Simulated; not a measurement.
# Te6Ta3, r2SCAN: a self-consistent calculation at fixed positions

Program: an electronic-structure code (development build), plane waves with its own PAW datasets. The cell matches entry 2310358 of the Crystallography Open Database, at 1.011 times its volume per atom.

## Input

Lengths are in Å, energies in eV and positions fractional. Keys for the starting density, mixing and convergence are left out.

```yaml
crystal:
  lattice:
    - [9.6895389, 1.83203037, 0.0]
    - [9.6895389, -1.83203037, 0.0]
    - [6.56305437, 0.0, -6.74423019]
  atoms:
    - { symbol: Te, position: [0.9944, 0.9944, 0.7025] }
    - { symbol: Te, position: [0.0056, 0.0056, 0.2975] }
    - { symbol: Ta, position: [0.6396, 0.6396, 0.0111] }
    - { symbol: Ta, position: [0.3604, 0.3604, 0.9889] }
    - { symbol: Te, position: [0.2972, 0.2972, 0.7821] }
    - { symbol: Te, position: [0.7028, 0.7028, 0.2179] }
    - { symbol: Ta, position: [0.0, 0.0, 0.0] }
    - { symbol: Te, position: [0.6483, 0.6483, 0.7149] }
    - { symbol: Te, position: [0.3517, 0.3517, 0.2851] }
kpoints:
  mp_grid: { grid: [5, 5, 3], shift: [0.5, 0.5, 0.5] }
magnetization:
  spin_polarized: false
scf:
  occupations: { method: fermi_dirac }
  lower_state_search: "off"
hamiltonian:
  pseudopotentials: { kind: paw }
  xc: r2scan
basis:
  ecutwfc: 500
```

## Result

- Free energy: -71805.6831 eV per cell, -7978.4092 eV per atom (its zero depends on the PAW datasets)
- Energy extrapolated to zero smearing: -71805.6283 eV per cell
- Valence electrons: 135
- k-points at the start of the run: 24
- Spin: not polarised

Electrons near each atom are the smooth valence density's integral over a sphere (radii in Å: Te 1.40, Ta 1.40). The spheres may overlap, only waves up to 11 Å⁻¹ are summed, and the values aren't ionic charges.

| Atom | Electrons |
|---|---|
| Te 1 | 14.22 |
| Te 2 | 14.22 |
| Ta 3 | 11.12 |
| Ta 4 | 11.12 |
| Te 5 | 14.16 |
| Te 6 | 14.16 |
| Ta 7 | 11.09 |
| Te 8 | 14.24 |
| Te 9 | 14.24 |

Long-wave Fourier components of the smooth valence density, as its integral over the cell times exp(-iG·r), in electrons:

| h k l | d, Å | Re | Im |
|---|---|---|---|
| 1 1 1 | 8.791 | 3.61 | 0.00 |
| 1 1 0 | 6.944 | 3.69 | 0.00 |
| 0 0 1 | 6.744 | 24.5 | 0.00 |
| 2 2 1 | 4.695 | -2.64 | 0.00 |
| 1 1 2 | 4.512 | -6.14 | 0.00 |
| 2 2 2 | 4.395 | -0.42 | 0.00 |
| 1 1 -1 | 3.714 | -9.53 | 0.00 |
| 0 1 0 | 3.543 | 0.18 | 0.00 |
| 1 0 0 | 3.543 | 0.18 | 0.00 |
| 2 2 0 | 3.472 | 4.57 | 0.00 |
| 0 1 1 | 3.395 | -3.36 | 0.00 |
| 1 0 1 | 3.395 | -3.36 | 0.00 |
| 0 0 2 | 3.372 | -32.8 | 0.00 |
| 3 3 2 | 3.229 | -17.6 | 0.00 |

This state isn't known to be the ground state.
